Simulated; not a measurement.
# NiO2Ag2, HSE06: a self-consistent calculation at fixed positions

Program: an electronic-structure code (development build), plane waves with its own PAW datasets. The cell matches entry 1509682 of the Crystallography Open Database, at 1.015 times its volume per atom.

## Input

Lengths are in Å, energies in eV and positions fractional. Keys for the starting density, mixing and convergence are left out.

```yaml
crystal:
  lattice:
    - [2.53664385, 1.46451893, 0.0]
    - [2.53664385, -1.46451893, 0.0]
    - [1.6911026, 0.0, -8.06949979]
  atoms:
    - { symbol: Ni, position: [0.0, 0.0, 0.0], spin: 2.0 }
    - { symbol: O, position: [0.3894, 0.3894, 0.8733] }
    - { symbol: O, position: [0.6106, 0.6106, 0.1267] }
    - { symbol: Ag, position: [0.7911, 0.7911, 0.64113] }
    - { symbol: Ag, position: [0.2089, 0.2089, 0.35887] }
kpoints:
  mp_grid: { grid: [7, 7, 3], shift: [0, 0, 0] }
magnetization:
  spin_polarized: true
scf:
  occupations: { method: gaussian, width: 0.0926 }
hamiltonian:
  pseudopotentials: { kind: paw }
  xc: hse06
basis:
  ecutwfc: 420
```

## Result

- Free energy: -22157.2129 eV per cell, -4431.4426 eV per atom (its zero depends on the PAW datasets)
- Energy extrapolated to zero smearing: -22157.2105 eV per cell
- Valence electrons: 68
- k-points at the start of the run: 44
- Spin: collinear
- Total spin moment of the cell: about 1.2 μB

Electrons near each atom are the smooth valence density's integral over a sphere (radii in Å: Ni 1.38, O 0.95, Ag 1.40). The spheres may overlap, only waves up to 11 Å⁻¹ are summed, and the values aren't ionic charges. The spin moments are the program's own, from other spheres that don't overlap.

| Atom | Electrons | Spin moment, μB |
|---|---|---|
| Ni 1 | 18.24 | 1.13 |
| O 2 | 5.66 | -0.04 |
| O 3 | 5.66 | -0.04 |
| Ag 4 | 18.02 | 0.01 |
| Ag 5 | 18.02 | 0.01 |

Long-wave Fourier components of the smooth valence density, as the integral over the cell of the density times exp(-iG·r), in electrons:

| h k l | d, Å | Re | Im |
|---|---|---|---|
| 0 0 1 | 8.069 | 2.70 | 0.00 |
| 0 0 2 | 4.035 | 8.93 | 0.00 |
| 0 0 3 | 2.690 | 27.1 | 0.00 |
| 1 1 1 | 2.523 | 11.4 | 0.00 |
| 0 1 0 | 2.523 | 11.9 | 0.00 |
| 1 0 0 | 2.523 | 11.9 | 0.00 |
| 1 1 0 | 2.483 | -5.25 | 0.00 |
| 0 1 1 | 2.483 | -8.12 | 0.00 |
| 1 0 1 | 2.483 | -8.12 | 0.00 |
| 1 1 2 | 2.340 | 17.9 | 0.00 |
| 0 1 -1 | 2.340 | 16.4 | 0.00 |
| 1 0 -1 | 2.340 | 16.4 | 0.00 |
| 1 1 -1 | 2.247 | 35.3 | 0.00 |
| 0 1 2 | 2.247 | 33.5 | 0.00 |

This state isn't known to be the ground state.
